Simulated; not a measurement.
# Ge2Br2, a composed functional: a self-consistent calculation at fixed positions

Program: an electronic-structure code (development build), plane waves with its own PAW datasets. The cell is a known structure type with other elements put in, at an estimated volume. It was generated, and needn't be a real material.

## Input

Lengths are in Å, energies in eV and positions fractional. Keys for the starting density, mixing and convergence are left out.

```yaml
crystal:
  lattice:
    - [4.272914, 0.0, 0.0]
    - [2.136457, -5.732954, 0.0]
    - [0.0, 0.0, -4.403892]
  atoms:
    - { symbol: Ge, position: [0.3986, 0.2028, 0.75] }
    - { symbol: Ge, position: [0.6014, 0.7972, 0.25] }
    - { symbol: Br, position: [0.1443, 0.7114, 0.75] }
    - { symbol: Br, position: [0.8557, 0.2886, 0.25] }
kpoints:
  mp_grid: { grid: [5, 3, 4], shift: [0.0, 0.5, 0.0] }
magnetization:
  spin_polarized: false
scf:
  occupations: { method: gaussian, width: 0.0349 }
  lower_state_search: "off"
hamiltonian:
  pseudopotentials: { kind: paw }
  xc: { exchange: r2scan, correlation: pbesol }
basis:
  ecutwfc: 500
```

## Result

- Free energy: -14213.3254 eV per cell, -3553.3313 eV per atom (its zero depends on the PAW datasets)
- Energy extrapolated to zero smearing: -14213.3247 eV per cell
- Valence electrons: 42
- k-points at the start of the run: 24
- Spin: not polarised

Electrons near each atom are the smooth valence density's integral over a sphere (radii in Å: Ge 1.40, Br 1.40). The spheres may overlap, only waves up to 11 Å⁻¹ are summed, and the values aren't ionic charges.

| Atom | Electrons |
|---|---|
| Ge 1 | 12.34 |
| Ge 2 | 12.34 |
| Br 3 | 6.04 |
| Br 4 | 6.04 |

Long-wave Fourier components of the smooth valence density, as its integral over the cell times exp(-iG·r), in electrons:

| h k l | d, Å | Re | Im |
|---|---|---|---|
| 0 1 0 | 5.733 | 4.55 | 0.00 |
| 1 0 0 | 4.004 | -12.5 | 0.00 |
| 1 1 0 | 4.004 | -12.5 | 0.00 |
| 0 1 1 | 3.492 | 12.6 | 0.00 |
| 0 1 -1 | 3.492 | -12.6 | 0.00 |
| 1 0 1 | 2.962 | 15.7 | 0.00 |
| 1 0 -1 | 2.962 | -15.7 | 0.00 |
| 1 1 1 | 2.962 | -15.7 | 0.00 |
| 1 1 -1 | 2.962 | 15.7 | 0.00 |
| 0 2 0 | 2.866 | -19.9 | 0.00 |
| 1 2 0 | 2.849 | 1.47 | 0.00 |
| 1 -1 0 | 2.849 | 1.47 | 0.00 |
| 0 2 1 | 2.402 | 10.8 | 0.00 |
| 0 2 -1 | 2.402 | -10.8 | 0.00 |

This state isn't known to be the ground state.
